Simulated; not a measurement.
# Os2OSi2, PBE with spin-orbit coupling: a self-consistent calculation at fixed positions

Program: an electronic-structure code (development build), plane waves with its own PAW datasets. The cell is a known structure type with other elements put in, then strained and with its atoms displaced. It was generated, and needn't be a real material.

## Input

Lengths are in Å, energies in eV and positions fractional. Keys for the starting density, mixing and convergence are left out.

```yaml
crystal:
  lattice:
    - [-0.060941, 3.795942, -0.005838]
    - [3.883276, -0.060941, -0.003788]
    - [1.915568, 1.874283, -4.515752]
  atoms:
    - { symbol: Os, position: [0.761137, 0.251517, 0.489062], spin: 2, spin_axis: [0.36479, 0.35693, -0.85996] }
    - { symbol: Os, position: [0.254653, 0.746666, 0.500057], spin: 2, spin_axis: [0.36479, 0.35693, -0.85996] }
    - { symbol: O, position: [0.993894, 0.000339, 0.005092] }
    - { symbol: Si, position: [0.37789, 0.376786, 0.245023] }
    - { symbol: Si, position: [0.629132, 0.638383, 0.754418] }
kpoints:
  mp_grid: { grid: [5, 5, 4], shift: [0.5, 0.5, 0.0] }
magnetization:
  noncollinear: true
  spin_orbit: true
scf:
  occupations: { method: cold, width: 0.2831 }
hamiltonian:
  pseudopotentials: { kind: paw_fr }
  xc: pbe
basis:
  ecutwfc: 420
```

## Result

- Free energy: -24659.7069 eV per cell, -4931.9414 eV per atom (its zero depends on the PAW datasets)
- Energy extrapolated to zero smearing: -24659.7110 eV per cell
- Valence electrons: 46
- k-points at the start of the run: 100
- Spin: spinor wavefunctions
- Total spin moment of the cell: about (0.0, 0.0, 0.0) μB

Electrons near each atom are the smooth valence density's integral over a sphere (radii in Å: Os 1.40, O 0.95, Si 1.40). The spheres may overlap, only waves up to 11 Å⁻¹ are summed, and the values aren't ionic charges. The spin moments are the program's own, under a smooth weight round each atom that overlaps its neighbours', so an atom can show some of a neighbour's spin and they needn't add up to the total.

| Atom | Electrons | Spin moment (x, y, z), μB |
|---|---|---|
| Os 1 | 15.55 | 0.00, 0.00, -0.01 |
| Os 2 | 15.54 | 0.00, 0.00, -0.01 |
| O 3 | 5.28 | 0.00, 0.00, -0.01 |
| Si 4 | 4.94 | 0.00, 0.00, 0.00 |
| Si 5 | 4.80 | 0.00, 0.00, 0.00 |

Long-wave Fourier components of the smooth valence density, as its integral over the cell times exp(-iG·r), in electrons:

| h k l | d, Å | Re | Im |
|---|---|---|---|
| 0 0 1 | 4.511 | -19.1 | -1.00 |
| 0 1 1 | 3.568 | 1.92 | -0.05 |
| 0 1 0 | 3.563 | 2.27 | 0.09 |
| 1 0 1 | 3.502 | 2.77 | 0.08 |
| 1 0 0 | 3.494 | 2.99 | 0.19 |
| 1 -1 0 | 2.758 | -10.7 | 1.15 |
| 1 1 1 | 2.671 | -10.4 | 0.05 |
| 0 1 2 | 2.380 | 5.13 | -0.23 |
| 0 1 -1 | 2.375 | 5.09 | 0.02 |
| 1 0 2 | 2.360 | 3.67 | -0.10 |
| 1 -1 1 | 2.354 | 16.9 | -0.27 |
| 1 0 -1 | 2.353 | 3.58 | 0.29 |
| 1 -1 -1 | 2.352 | 16.9 | -0.95 |
| 1 1 2 | 2.302 | 16.5 | 0.22 |

This state isn't known to be the ground state.
